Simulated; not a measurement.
# Cu4Sr2O6, LDA: a self-consistent calculation at fixed positions

Program: an electronic-structure code (development build), plane waves with its own PAW datasets. The cell matches entry 4124614 of the Crystallography Open Database, at 0.972 times its volume per atom.

## Input

Lengths are in Å, energies in eV and positions fractional. Keys for the starting density, mixing and convergence are left out.

```yaml
crystal:
  lattice:
    - [3.84657263, 0.0, 0.0]
    - [0.0, 10.51975656, 0.0]
    - [0.0, 0.0, 3.24808702]
  atoms:
    - { symbol: Cu, position: [0.75, 0.0711, 0.2456] }
    - { symbol: Cu, position: [0.75, 0.4289, 0.2456] }
    - { symbol: Cu, position: [0.25, 0.9289, 0.7544] }
    - { symbol: Cu, position: [0.25, 0.5711, 0.7544] }
    - { symbol: Sr, position: [0.25, 0.25, 0.753] }
    - { symbol: Sr, position: [0.75, 0.75, 0.247] }
    - { symbol: O, position: [0.25, 0.0698, 0.24] }
    - { symbol: O, position: [0.25, 0.4302, 0.24] }
    - { symbol: O, position: [0.75, 0.9302, 0.76] }
    - { symbol: O, position: [0.75, 0.5698, 0.76] }
    - { symbol: O, position: [0.75, 0.25, 0.5095] }
    - { symbol: O, position: [0.25, 0.75, 0.4905] }
kpoints:
  mp_grid: { grid: [5, 2, 6], shift: [0.0, 0.0, 0.5] }
magnetization:
  spin_polarized: false
scf:
  occupations: { method: fermi_dirac }
hamiltonian:
  pseudopotentials: { kind: paw }
  xc: lda
basis:
  ecutwfc: 420
```

## Result

- Free energy: -36441.2391 eV per cell, -3036.7699 eV per atom (its zero depends on the PAW datasets)
- Energy extrapolated to zero smearing: -36441.1428 eV per cell
- Valence electrons: 132
- k-points at the start of the run: 18
- Spin: not polarised

Electrons near each atom are the smooth valence density's integral over a sphere (radii in Å: Cu 1.40, Sr 1.40, O 0.95). The spheres may overlap, only waves up to 11 Å⁻¹ are summed, and the values aren't ionic charges.

| Atom | Electrons |
|---|---|
| Cu 1 | 18.98 |
| Cu 2 | 18.98 |
| Cu 3 | 18.98 |
| Cu 4 | 18.98 |
| Sr 5 | 8.62 |
| Sr 6 | 8.62 |
| O 7 | 5.66 |
| O 8 | 5.66 |
| O 9 | 5.66 |
| O 10 | 5.66 |
| O 11 | 5.72 |
| O 12 | 5.72 |

Long-wave Fourier components of the smooth valence density, as its integral over the cell times exp(-iG·r), in electrons:

| h k l | d, Å | Re | Im |
|---|---|---|---|
| 0 2 0 | 5.260 | 30.9 | 0.00 |
| 1 1 0 | 3.613 | 17.0 | 0.00 |
| 1 -1 0 | 3.613 | -17.0 | 0.00 |
| 0 0 1 | 3.248 | -6.36 | 0.00 |
| 0 1 1 | 3.103 | -22.7 | 0.00 |
| 0 1 -1 | 3.103 | 22.7 | 0.00 |
| 0 2 1 | 2.764 | 9.88 | 0.00 |
| 0 2 -1 | 2.764 | 9.88 | 0.00 |
| 0 4 0 | 2.630 | 1.52 | 0.00 |
| 1 3 0 | 2.591 | 36.7 | 0.00 |
| 1 -3 0 | 2.591 | -36.7 | 0.00 |
| 1 0 1 | 2.482 | 44.0 | 0.00 |
| 1 0 -1 | 2.482 | -44.0 | 0.00 |
| 1 1 1 | 2.415 | -7.44 | 0.00 |

This state isn't known to be the ground state.
